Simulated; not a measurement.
# K2Cl2B2F8, a composed functional: a self-consistent calculation at fixed positions

Program: an electronic-structure code (development build), plane waves with its own PAW datasets. The cell is a known structure type with other elements put in, at an estimated volume. It was generated, and needn't be a real material.

## Input

Lengths are in Å, energies in eV and positions fractional. Keys for the starting density, mixing and convergence are left out.

```yaml
crystal:
  lattice:
    - [5.307953, 0.0, 0.0]
    - [0.0, 9.494007, 0.0]
    - [0.0, 0.0, 4.806398]
  atoms:
    - { symbol: K, position: [0.0, 0.70204, 0.9777] }
    - { symbol: K, position: [0.5, 0.29796, 0.4777] }
    - { symbol: Cl, position: [0.5, 0.51853, 0.9849] }
    - { symbol: Cl, position: [0.0, 0.48147, 0.4849] }
    - { symbol: B, position: [0.5, 0.8673, 0.403] }
    - { symbol: B, position: [0.0, 0.1327, 0.903] }
    - { symbol: F, position: [0.5, 0.8561, 0.1041] }
    - { symbol: F, position: [0.0, 0.1439, 0.6041] }
    - { symbol: F, position: [0.2811, 0.7988, 0.468] }
    - { symbol: F, position: [0.2189, 0.2012, 0.968] }
    - { symbol: F, position: [0.7189, 0.7988, 0.468] }
    - { symbol: F, position: [0.7811, 0.2012, 0.968] }
    - { symbol: F, position: [0.5, 0.0085, 0.477] }
    - { symbol: F, position: [0.0, 0.9915, 0.977] }
kpoints:
  mp_grid: { grid: [4, 2, 4], shift: [0.5, 0.0, 0.5] }
magnetization:
  spin_polarized: false
scf:
  occupations: { method: gaussian, width: 0.0156 }
  lower_state_search: "off"
hamiltonian:
  pseudopotentials: { kind: paw }
  xc: { exchange: pbe, correlation: pbe }
basis:
  ecutwfc: 420
```

## Result

- Free energy: -12023.0148 eV per cell, -858.7868 eV per atom (its zero depends on the PAW datasets)
- Energy extrapolated to zero smearing: -12023.0115 eV per cell
- Valence electrons: 94
- k-points at the start of the run: 8
- Spin: not polarised

Electrons near each atom are the smooth valence density's integral over a sphere (radii in Å: K 1.40, Cl 1.28, B 1.15, F 0.96). The spheres may overlap, only waves up to 11 Å⁻¹ are summed, and the values aren't ionic charges.

| Atom | Electrons |
|---|---|
| K 1 | 7.80 |
| K 2 | 7.80 |
| Cl 3 | 5.96 |
| Cl 4 | 5.96 |
| B 5 | 6.31 |
| B 6 | 6.31 |
| F 7 | 6.76 |
| F 8 | 6.76 |
| F 9 | 6.84 |
| F 10 | 6.84 |
| F 11 | 6.84 |
| F 12 | 6.84 |
| F 13 | 6.80 |
| F 14 | 6.80 |

Long-wave Fourier components of the smooth valence density, as its integral over the cell times exp(-iG·r), in electrons:

| h k l | d, Å | Re | Im |
|---|---|---|---|
| 0 1 0 | 9.494 | 16.3 | 0.00 |
| 0 2 0 | 4.747 | -12.5 | 0.00 |
| 1 1 0 | 4.633 | 0.00 | -5.11 |
| 1 -1 0 | 4.633 | 0.00 | 5.11 |
| 0 1 1 | 4.288 | 10.2 | -3.65 |
| 0 1 -1 | 4.288 | -10.2 | -3.65 |
| 1 0 1 | 3.563 | 12.0 | 12.2 |
| 1 0 -1 | 3.563 | 12.0 | -12.2 |
| 1 2 0 | 3.538 | 0.00 | -20.1 |
| 1 -2 0 | 3.538 | 0.00 | 20.1 |
| 0 2 1 | 3.377 | 11.8 | -13.1 |
| 0 2 -1 | 3.377 | -11.8 | -13.1 |
| 1 1 1 | 3.336 | 12.9 | 7.49 |
| 1 1 -1 | 3.336 | 12.9 | -7.49 |

This state isn't known to be the ground state.
